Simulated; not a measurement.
# SrSbZr2F11, r2SCAN: a self-consistent calculation at fixed positions

Program: an electronic-structure code (development build), plane waves with its own PAW datasets. The cell is a known structure type with other elements put in, then strained and with its atoms displaced. It was generated, and needn't be a real material.

## Input

Lengths are in Å, energies in eV and positions fractional. Keys for the starting density, mixing and convergence are left out.

```yaml
crystal:
  lattice:
    - [4.678968, 3.565678, -0.012166]
    - [4.710464, -3.608127, -0.044545]
    - [3.572926, -0.049265, -7.137766]
  atoms:
    - { symbol: Sr, position: [0.994879, 0.004396, 0.988854] }
    - { symbol: Sb, position: [0.001291, 0.998019, 0.507464] }
    - { symbol: Zr, position: [0.494981, 0.495816, 0.764065] }
    - { symbol: Zr, position: [0.498849, 0.49632, 0.238868] }
    - { symbol: F, position: [0.506588, 0.485833, 0.499225] }
    - { symbol: F, position: [0.321669, 0.68419, 0.003312] }
    - { symbol: F, position: [0.661947, 0.341786, 0.993258] }
    - { symbol: F, position: [0.267817, 0.254863, 0.355602] }
    - { symbol: F, position: [0.756453, 0.739085, 0.64717] }
    - { symbol: F, position: [0.254642, 0.258091, 0.893865] }
    - { symbol: F, position: [0.735962, 0.735624, 0.11193] }
    - { symbol: F, position: [0.226324, 0.816125, 0.696707] }
    - { symbol: F, position: [0.206781, 0.768849, 0.291037] }
    - { symbol: F, position: [0.76959, 0.186584, 0.31035] }
    - { symbol: F, position: [0.80501, 0.20835, 0.69459] }
kpoints:
  mp_grid: { grid: [4, 4, 3], shift: [0.5, 0.5, 0.5] }
magnetization:
  spin_polarized: false
scf:
  occupations: { method: fermi_dirac }
  lower_state_search: "off"
hamiltonian:
  pseudopotentials: { kind: paw }
  xc: r2scan
basis:
  ecutwfc: 500
```

## Result

- Free energy: -27369.2641 eV per cell, -1824.6176 eV per atom (its zero depends on the PAW datasets)
- Energy extrapolated to zero smearing: -27369.1001 eV per cell
- Valence electrons: 126
- k-points at the start of the run: 24
- Spin: not polarised

Electrons near each atom are the smooth valence density's integral over a sphere (radii in Å: Sr 1.40, Sb 1.40, Zr 1.40, F 0.96). The spheres may overlap, only waves up to 11 Å⁻¹ are summed, and the values aren't ionic charges.

| Atom | Electrons |
|---|---|
| Sr 1 | 8.16 |
| Sb 2 | 12.99 |
| Zr 3 | 10.16 |
| Zr 4 | 10.33 |
| F 5 | 6.79 |
| F 6 | 6.78 |
| F 7 | 6.78 |
| F 8 | 6.80 |
| F 9 | 6.77 |
| F 10 | 6.81 |
| F 11 | 6.81 |
| F 12 | 6.77 |
| F 13 | 6.76 |
| F 14 | 6.76 |
| F 15 | 6.77 |

Long-wave Fourier components of the smooth valence density, as its integral over the cell times exp(-iG·r), in electrons:

| h k l | d, Å | Re | Im |
|---|---|---|---|
| 0 0 1 | 7.116 | -3.00 | 1.07 |
| 0 1 0 | 5.457 | -5.28 | -0.41 |
| 1 0 0 | 5.437 | -6.96 | -0.42 |
| 0 1 1 | 5.146 | -9.36 | 3.31 |
| 1 0 1 | 5.081 | -9.91 | 1.36 |
| 1 1 1 | 4.642 | -2.85 | -0.65 |
| 1 1 0 | 4.185 | 51.0 | 1.24 |
| 1 0 -1 | 3.823 | -5.43 | -3.41 |
| 0 1 -1 | 3.810 | -7.29 | -0.32 |
| 1 1 2 | 3.646 | -3.43 | -1.22 |
| 1 -1 0 | 3.587 | 32.0 | -1.69 |
| 0 0 2 | 3.558 | 0.24 | 0.00 |
| 0 1 2 | 3.504 | 36.0 | -2.05 |
| 1 0 2 | 3.468 | 33.7 | -1.00 |

This state isn't known to be the ground state.
